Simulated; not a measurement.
# Al2Ag2Te3, r2SCAN: a self-consistent calculation at fixed positions

Program: an electronic-structure code (development build), plane waves with its own PAW datasets. The cell is a crystal's, with a point defect. It was generated, and needn't be a real material.

## Input

Lengths are in Å, energies in eV and positions fractional. Keys for the starting density, mixing and convergence are left out.

```yaml
crystal:
  lattice:
    - [0.00472, 6.380722, 0.002201]
    - [6.264159, 0.00472, 0.015487]
    - [3.119889, 3.190653, -5.909725]
  atoms:
    - { symbol: Al, position: [0.449919, 0.490799, 0.027651] }
    - { symbol: Al, position: [0.189396, 0.689013, 0.506198] }
    - { symbol: Ag, position: [0.957897, 0.030027, 0.04707] }
    - { symbol: Ag, position: [0.699527, 0.241047, 0.584634] }
    - { symbol: Te, position: [0.38745, 0.417028, 0.793215] }
    - { symbol: Te, position: [0.601206, 0.120004, 0.255408] }
    - { symbol: Te, position: [0.874421, 0.886294, 0.726729] }
kpoints:
  mp_grid: { grid: [3, 3, 3], shift: [0.0, 0.5, 0.5] }
magnetization:
  spin_polarized: false
scf:
  occupations: { method: fermi_dirac }
  lower_state_search: "off"
hamiltonian:
  pseudopotentials: { kind: paw }
  xc: r2scan
basis:
  ecutwfc: 500
```

## Result

- Free energy: -37270.5114 eV per cell, -5324.3588 eV per atom (its zero depends on the PAW datasets)
- Energy extrapolated to zero smearing: -37270.5055 eV per cell
- Valence electrons: 92
- k-points at the start of the run: 14
- Spin: not polarised

Electrons near each atom are the smooth valence density's integral over a sphere (radii in Å: Al 1.40, Ag 1.40, Te 1.40). The spheres may overlap, only waves up to 11 Å⁻¹ are summed, and the values aren't ionic charges.

| Atom | Electrons |
|---|---|
| Al 1 | 2.20 |
| Al 2 | 1.68 |
| Ag 3 | 18.11 |
| Ag 4 | 18.13 |
| Te 5 | 14.45 |
| Te 6 | 14.25 |
| Te 7 | 14.19 |

Long-wave Fourier components of the smooth valence density, as its integral over the cell times exp(-iG·r), in electrons:

| h k l | d, Å | Re | Im |
|---|---|---|---|
| 0 0 1 | 5.918 | 2.77 | 16.4 |
| 1 0 0 | 5.618 | -1.74 | 26.9 |
| 1 0 1 | 5.615 | 13.9 | -8.97 |
| 0 1 0 | 5.548 | 23.2 | -25.3 |
| 0 1 1 | 5.525 | 4.83 | -8.07 |
| 1 1 1 | 4.473 | -9.98 | 6.34 |
| 1 -1 0 | 4.467 | 11.0 | 4.89 |
| 1 1 0 | 3.576 | 30.9 | 38.6 |
| 1 -1 1 | 3.571 | 26.8 | 30.5 |
| 1 1 2 | 3.562 | 19.5 | -43.2 |
| 1 -1 -1 | 3.560 | 27.2 | -11.1 |
| 1 0 -1 | 3.357 | 12.7 | -12.3 |
| 1 0 2 | 3.355 | 35.0 | -9.01 |
| 0 1 -1 | 3.346 | 10.5 | 18.2 |

This state isn't known to be the ground state.
